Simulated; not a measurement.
# Ni3Si, r2SCAN0: a self-consistent calculation at fixed positions

Program: an electronic-structure code (development build), plane waves with its own PAW datasets. The cell matches entry 1537795 of the Crystallography Open Database, at 1.049 times its volume per atom.

## Input

Lengths are in Å, energies in eV and positions fractional. Keys for the starting density, mixing and convergence are left out.

```yaml
crystal:
  lattice:
    - [3.60770265, 0.0, 0.0]
    - [0.0, 3.60770265, 0.0]
    - [0.0, 0.0, 3.60770265]
  atoms:
    - { symbol: Ni, position: [0.0, 0.5, 0.5], spin: 2.0 }
    - { symbol: Ni, position: [0.5, 0.0, 0.5], spin: -2.0 }
    - { symbol: Ni, position: [0.5, 0.5, 0.0], spin: 2.0 }
    - { symbol: Si, position: [0.0, 0.0, 0.0] }
kpoints:
  mp_grid: { grid: [5, 5, 5], shift: [0, 0, 0] }
magnetization:
  spin_polarized: true
scf:
  occupations: { method: fermi_dirac }
hamiltonian:
  pseudopotentials: { kind: paw }
  xc: r2scan0
basis:
  ecutwfc: 500
```

## Result

- Free energy: -18167.1052 eV per cell, -4541.7763 eV per atom (its zero depends on the PAW datasets)
- Energy extrapolated to zero smearing: -18167.1009 eV per cell
- Valence electrons: 58
- k-points at the start of the run: 18
- Spin: collinear
- Total spin moment of the cell: about 1.6 μB

Electrons near each atom are the smooth valence density's integral over a sphere (radii in Å: Ni 1.38, Si 1.40). The spheres may overlap, only waves up to 11 Å⁻¹ are summed, and the values aren't ionic charges. The spin moments are the program's own, from other spheres that don't overlap.

| Atom | Electrons | Spin moment, μB |
|---|---|---|
| Ni 1 | 17.85 | 0.69 |
| Ni 2 | 17.85 | 0.69 |
| Ni 3 | 17.85 | 0.69 |
| Si 4 | 3.51 | -0.10 |

Long-wave Fourier components of the smooth valence density, as its integral over the cell times exp(-iG·r), in electrons:

| h k l | d, Å | Re | Im |
|---|---|---|---|
| 0 0 1 | 3.608 | -13.2 | 0.00 |
| 0 1 0 | 3.608 | -13.2 | 0.00 |
| 1 0 0 | 3.608 | -13.2 | 0.00 |
| 0 1 1 | 2.551 | -12.0 | 0.00 |
| 0 1 -1 | 2.551 | -11.9 | 0.00 |
| 1 0 1 | 2.551 | -11.9 | 0.00 |
| 1 0 -1 | 2.551 | -12.0 | 0.00 |
| 1 1 0 | 2.551 | -12.0 | 0.00 |
| 1 -1 0 | 2.551 | -11.9 | 0.00 |
| 1 1 1 | 2.083 | 32.6 | 0.00 |
| 1 1 -1 | 2.083 | 32.6 | 0.00 |
| 1 -1 1 | 2.083 | 32.5 | 0.00 |
| 1 -1 -1 | 2.083 | 32.6 | 0.00 |
| 0 0 2 | 1.804 | 28.6 | 0.00 |

This state isn't known to be the ground state.
